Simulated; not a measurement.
# Pb2Cs2Br6, PBE: a self-consistent calculation at fixed positions

Program: an electronic-structure code (development build), plane waves with its own PAW datasets. The cell is a slab in vacuum. It was generated, and needn't be a real material.

## Input

Lengths are in Å, energies in eV and positions fractional. Keys for the starting density, mixing and convergence are left out.

```yaml
crystal:
  lattice:
    - [7.951076, 0.0, 0.0]
    - [-0.054798, -5.613356, 0.0]
    - [0.0, 0.0, 15.338218]
  atoms:
    - { symbol: Pb, position: [0.591636, 0.457231, 0.06847] }
    - { symbol: Pb, position: [0.149745, 0.49399, 0.336777] }
    - { symbol: Cs, position: [0.096544, 0.005999, 0.06256] }
    - { symbol: Cs, position: [0.608842, 0.950614, 0.333713] }
    - { symbol: Br, position: [0.882506, 0.579603, 0.203792] }
    - { symbol: Br, position: [0.370571, 0.527268, 0.462614] }
    - { symbol: Br, position: [0.624854, 0.976895, 0.080559] }
    - { symbol: Br, position: [0.133056, 0.007559, 0.325714] }
    - { symbol: Br, position: [0.354939, 0.531901, 0.187726] }
    - { symbol: Br, position: [0.883755, 0.500107, 0.464385] }
kpoints:
  mp_grid: { grid: [3, 3, 1], shift: [0.5, 0.5, 0.0] }
magnetization:
  spin_polarized: false
scf:
  occupations: { method: fermi_dirac }
  lower_state_search: "off"
hamiltonian:
  pseudopotentials: { kind: paw }
  xc: pbe
basis:
  ecutwfc: 420
```

## Result

- Free energy: -51863.3470 eV per cell, -5186.3347 eV per atom (its zero depends on the PAW datasets)
- Energy extrapolated to zero smearing: -51863.3332 eV per cell
- Valence electrons: 88
- k-points at the start of the run: 5
- Spin: not polarised

Electrons near each atom are the smooth valence density's integral over a sphere (radii in Å: Pb 1.40, Cs 1.40, Br 1.40). The spheres may overlap, only waves up to 11 Å⁻¹ are summed, and the values aren't ionic charges.

| Atom | Electrons |
|---|---|
| Pb 1 | 11.93 |
| Pb 2 | 12.00 |
| Cs 3 | 6.67 |
| Cs 4 | 6.68 |
| Br 5 | 6.04 |
| Br 6 | 6.09 |
| Br 7 | 6.13 |
| Br 8 | 6.12 |
| Br 9 | 6.13 |
| Br 10 | 6.02 |

Long-wave Fourier components of the smooth valence density, as its integral over the cell times exp(-iG·r), in electrons:

| h k l | d, Å | Re | Im |
|---|---|---|---|
| 0 0 1 | 15.338 | 2.54 | -53.1 |
| 1 0 0 | 7.951 | -1.79 | -3.98 |
| 0 0 2 | 7.669 | 5.14 | 0.08 |
| 1 0 1 | 7.059 | -16.9 | 8.80 |
| 1 0 -1 | 7.059 | -5.22 | 12.5 |
| 0 1 0 | 5.613 | -20.1 | 3.53 |
| 1 0 2 | 5.520 | 4.31 | 19.5 |
| 1 0 -2 | 5.520 | -20.6 | -3.57 |
| 0 1 1 | 5.271 | 11.7 | 8.45 |
| 0 1 -1 | 5.271 | 4.24 | -13.4 |
| 0 0 3 | 5.113 | 10.3 | -22.4 |
| 1 -1 0 | 4.607 | 2.80 | 3.37 |
| 1 1 0 | 4.565 | 1.05 | 4.40 |
| 0 1 2 | 4.530 | -3.37 | -3.56 |

This state isn't known to be the ground state.
